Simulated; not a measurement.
# Cu2Ag2S2, PBE: a self-consistent calculation at fixed positions

Program: an electronic-structure code (development build), plane waves with its own PAW datasets. The cell is disordered. It was generated, and needn't be a real material.

## Input

Lengths are in Å, energies in eV and positions fractional. Keys for the starting density, mixing and convergence are left out.

```yaml
crystal:
  lattice:
    - [4.283627, -0.334967, -0.591002]
    - [0.311338, 4.990527, 0.384937]
    - [0.109689, 0.906841, 5.431734]
  atoms:
    - { symbol: Cu, position: [0.558244, 0.828706, 0.0397] }
    - { symbol: Cu, position: [0.464778, 0.377595, 0.845603] }
    - { symbol: Ag, position: [0.005107, 0.015144, 0.709421] }
    - { symbol: Ag, position: [0.449688, 0.308402, 0.356406] }
    - { symbol: S, position: [0.372448, 0.782196, 0.467984] }
    - { symbol: S, position: [0.911013, 0.547324, 0.583358] }
kpoints:
  mp_grid: { grid: [4, 4, 4], shift: [0.0, 0.5, 0.0] }
magnetization:
  spin_polarized: false
scf:
  occupations: { method: fermi_dirac }
  lower_state_search: "off"
hamiltonian:
  pseudopotentials: { kind: paw }
  xc: pbe
basis:
  ecutwfc: 420
```

## Result

- Free energy: -30232.5341 eV per cell, -5038.7557 eV per atom (its zero depends on the PAW datasets)
- Energy extrapolated to zero smearing: -30232.5015 eV per cell
- Valence electrons: 88
- k-points at the start of the run: 32
- Spin: not polarised

Electrons near each atom are the smooth valence density's integral over a sphere (radii in Å: Cu 1.40, Ag 1.40, S 1.32). The spheres may overlap, only waves up to 11 Å⁻¹ are summed, and the values aren't ionic charges.

| Atom | Electrons |
|---|---|
| Cu 1 | 18.19 |
| Cu 2 | 18.33 |
| Ag 3 | 17.99 |
| Ag 4 | 18.02 |
| S 5 | 5.30 |
| S 6 | 5.28 |

Long-wave Fourier components of the smooth valence density, as the integral over the cell of the density times exp(-iG·r), in electrons:

| h k l | d, Å | Re | Im |
|---|---|---|---|
| 0 0 1 | 5.304 | 3.80 | 14.3 |
| 0 1 0 | 4.867 | 2.80 | -7.86 |
| 1 0 0 | 4.302 | -30.1 | -3.71 |
| 0 1 1 | 4.110 | 6.26 | 17.2 |
| 1 0 -1 | 3.566 | -18.0 | -9.90 |
| 1 1 0 | 3.231 | 9.49 | 11.1 |
| 0 1 -1 | 3.222 | -1.29 | 6.99 |
| 1 -1 0 | 3.216 | 28.0 | -3.04 |
| 1 0 1 | 3.154 | -17.3 | 21.9 |
| 1 -1 -1 | 3.119 | -1.86 | -0.32 |
| 1 1 1 | 2.843 | -9.93 | 11.8 |
| 1 1 -1 | 2.683 | -7.19 | -25.0 |
| 0 0 2 | 2.652 | -2.77 | 10.8 |
| 0 1 2 | 2.606 | 23.7 | -0.65 |

This state isn't known to be the ground state.
